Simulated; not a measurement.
# HfBe, r2SCAN: a self-consistent calculation at fixed positions

Program: an electronic-structure code (development build), plane waves with its own PAW datasets. The system is an isolated atom, molecule or cluster in a periodic box.

## Input

Lengths are in Å, energies in eV and positions fractional. Keys for the starting density, mixing and convergence are left out.

```yaml
crystal:
  lattice:
    - [9.955977, 0.0, 0.0]
    - [0.0, 9.955977, 0.0]
    - [0.0, 0.0, 9.955977]
  atoms:
    - { symbol: Hf, position: [0.5, 0.5, 0.382074149], spin: 0.5 }
    - { symbol: Be, position: [0.5, 0.5, 0.617925851], spin: 0.5 }
kpoints:
  mp_grid: { grid: [1, 1, 1], shift: [0.0, 0.0, 0.0] }
magnetization:
  spin_polarized: true
scf:
  occupations: { method: fermi_dirac }
hamiltonian:
  pseudopotentials: { kind: paw }
  xc: r2scan
basis:
  ecutwfc: 500
total_charge: -1
```

## Result

- Free energy: -15819.1337 eV per cell, -7909.5669 eV per atom (its zero depends on the PAW datasets)
- Energy extrapolated to zero smearing: -15819.1284 eV per cell
- Valence electrons: 29
- k-points at the start of the run: 1
- Spin: collinear
- Total spin moment of the cell: about 3.0 μB

Electrons near each atom are the smooth valence density's integral over a sphere (radii in Å: Hf 1.40, Be 1.31). The spheres may overlap, only waves up to 11 Å⁻¹ are summed, and the values aren't ionic charges. The spin moments are the program's own, from other spheres that don't overlap.

| Atom | Electrons | Spin moment, μB |
|---|---|---|
| Hf 1 | 23.84 | 0.88 |
| Be 2 | 1.42 | 0.19 |

Long-wave Fourier components of the smooth valence density, as its integral over the cell times exp(-iG·r), in electrons:

| h k l | d, Å | Re | Im |
|---|---|---|---|
| 0 0 1 | 9.956 | -20.1 | -15.5 |
| 0 1 0 | 9.956 | -27.1 | 0.00 |
| 1 0 0 | 9.956 | -27.1 | 0.00 |
| 0 1 1 | 7.040 | 18.9 | 14.9 |
| 0 1 -1 | 7.040 | 18.9 | -14.9 |
| 1 0 1 | 7.040 | 18.9 | 14.9 |
| 1 0 -1 | 7.040 | 18.9 | -14.9 |
| 1 1 0 | 7.040 | 25.6 | 0.00 |
| 1 -1 0 | 7.040 | 25.6 | 0.00 |
| 1 1 1 | 5.748 | -18.0 | -14.4 |
| 1 1 -1 | 5.748 | -18.0 | 14.4 |
| 1 -1 1 | 5.748 | -18.0 | -14.4 |
| 1 -1 -1 | 5.748 | -18.0 | 14.4 |
| 0 0 2 | 4.978 | 2.25 | 20.4 |

This state isn't known to be the ground state.
